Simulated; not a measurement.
# Cr3In, r2SCAN: a self-consistent calculation at fixed positions

Program: an electronic-structure code (development build), plane waves with its own PAW datasets. The cell is a known structure type with other elements put in, at an estimated volume. It was generated, and needn't be a real material.

## Input

Lengths are in Å, energies in eV and positions fractional. Keys for the starting density, mixing and convergence are left out.

```yaml
crystal:
  lattice:
    - [3.93834, 0.0, 0.0]
    - [0.0, 3.93834, 0.0]
    - [0.0, 0.0, 3.93834]
  atoms:
    - { symbol: Cr, position: [0.0, 0.5, 0.5] }
    - { symbol: Cr, position: [0.5, 0.0, 0.5] }
    - { symbol: Cr, position: [0.5, 0.5, 0.0] }
    - { symbol: In, position: [0.0, 0.0, 0.0] }
kpoints:
  mp_grid: { grid: [5, 5, 5], shift: [0.5, 0.5, 0.5] }
magnetization:
  spin_polarized: false
scf:
  occupations: { method: fermi_dirac }
  lower_state_search: "off"
hamiltonian:
  pseudopotentials: { kind: paw }
  xc: r2scan
basis:
  ecutwfc: 500
```

## Result

- Free energy: -15756.6282 eV per cell, -3939.1571 eV per atom (its zero depends on the PAW datasets)
- Energy extrapolated to zero smearing: -15756.5663 eV per cell
- Valence electrons: 55
- k-points at the start of the run: 10
- Spin: not polarised

Electrons near each atom are the smooth valence density's integral over a sphere (radii in Å: Cr 1.40, In 1.40). The spheres may overlap, only waves up to 11 Å⁻¹ are summed, and the values aren't ionic charges.

| Atom | Electrons |
|---|---|
| Cr 1 | 13.30 |
| Cr 2 | 13.30 |
| Cr 3 | 13.30 |
| In 4 | 11.86 |

Long-wave Fourier components of the smooth valence density, as its integral over the cell times exp(-iG·r), in electrons:

| h k l | d, Å | Re | Im |
|---|---|---|---|
| 0 0 1 | 3.938 | -1.68 | 0.00 |
| 0 1 0 | 3.938 | -1.68 | 0.00 |
| 1 0 0 | 3.938 | -1.68 | 0.00 |
| 0 1 1 | 2.785 | -1.76 | 0.00 |
| 0 1 -1 | 2.785 | -1.76 | 0.00 |
| 1 0 1 | 2.785 | -1.76 | 0.00 |
| 1 0 -1 | 2.785 | -1.76 | 0.00 |
| 1 1 0 | 2.785 | -1.76 | 0.00 |
| 1 -1 0 | 2.785 | -1.76 | 0.00 |
| 1 1 1 | 2.274 | 27.9 | 0.00 |
| 1 1 -1 | 2.274 | 27.9 | 0.00 |
| 1 -1 1 | 2.274 | 27.9 | 0.00 |
| 1 -1 -1 | 2.274 | 27.9 | 0.00 |
| 0 0 2 | 1.969 | 23.9 | 0.00 |

This state isn't known to be the ground state.
